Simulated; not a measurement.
# RuSr2H6B, a composed functional: a self-consistent calculation at fixed positions

Program: an electronic-structure code (development build), plane waves with its own PAW datasets. The cell is a crystal's, with a point defect. It was generated, and needn't be a real material.

## Input

Lengths are in Å, energies in eV and positions fractional. Keys for the starting density, mixing and convergence are left out.

```yaml
crystal:
  lattice:
    - [0.028382, 4.066562, 3.927992]
    - [3.796538, 0.062786, 3.893589]
    - [3.838633, 4.074254, 0.02069]
  atoms:
    - { symbol: Ru, position: [0.007404, 0.017033, 0.983909] }
    - { symbol: Sr, position: [0.268225, 0.237738, 0.255366] }
    - { symbol: Sr, position: [0.775758, 0.744882, 0.755809] }
    - { symbol: H, position: [0.787984, 0.225151, 0.221201] }
    - { symbol: H, position: [0.201187, 0.782552, 0.22769] }
    - { symbol: H, position: [0.208352, 0.780866, 0.783622] }
    - { symbol: H, position: [0.780728, 0.221342, 0.764889] }
    - { symbol: H, position: [0.232312, 0.220701, 0.768439] }
    - { symbol: H, position: [0.775246, 0.777968, 0.229962] }
    - { symbol: B, position: [0.378949, 0.531301, 0.621831] }
kpoints:
  mp_grid: { grid: [4, 4, 4], shift: [0.5, 0.5, 0.0] }
magnetization:
  spin_polarized: false
scf:
  occupations: { method: fermi_dirac }
  lower_state_search: "off"
hamiltonian:
  pseudopotentials: { kind: paw }
  xc: { exchange: { rpw86: 0.64, rpbe: 0.36 }, correlation: pbe }
basis:
  ecutwfc: 420
```

## Result

- Free energy: -13304.5195 eV per cell, -1330.4519 eV per atom (its zero depends on the PAW datasets)
- Energy extrapolated to zero smearing: -13304.4730 eV per cell
- Valence electrons: 45
- k-points at the start of the run: 32
- Spin: not polarised

Electrons near each atom are the smooth valence density's integral over a sphere (radii in Å: Ru 1.40, Sr 1.40, H 0.66, B 1.15). The spheres may overlap, only waves up to 11 Å⁻¹ are summed, and the values aren't ionic charges.

| Atom | Electrons |
|---|---|
| Ru 1 | 15.57 |
| Sr 2 | 8.02 |
| Sr 3 | 8.04 |
| H 4 | 0.69 |
| H 5 | 0.66 |
| H 6 | 0.73 |
| H 7 | 0.65 |
| H 8 | 0.70 |
| H 9 | 0.65 |
| B 10 | 2.25 |

Long-wave Fourier components of the smooth valence density, as its integral over the cell times exp(-iG·r), in electrons:

| h k l | d, Å | Re | Im |
|---|---|---|---|
| 1 1 1 | 4.557 | 10.9 | -0.20 |
| 0 0 1 | 4.528 | 11.9 | 2.67 |
| 1 0 0 | 4.514 | 12.6 | -1.98 |
| 0 1 0 | 4.463 | 11.8 | -0.98 |
| 1 0 1 | 4.038 | 3.52 | 2.65 |
| 1 1 0 | 3.900 | 3.03 | 0.24 |
| 0 1 1 | 3.803 | 2.73 | -1.71 |
| 2 1 1 | 2.825 | 17.1 | -2.60 |
| 1 1 2 | 2.794 | 16.8 | -1.82 |
| 0 1 -1 | 2.786 | 16.8 | -0.51 |
| 1 -1 0 | 2.744 | 16.5 | -0.34 |
| 1 0 -1 | 2.728 | 15.8 | -1.00 |
| 1 2 1 | 2.718 | 16.7 | -2.19 |
| 2 1 2 | 2.434 | 7.03 | -0.11 |

This state isn't known to be the ground state.
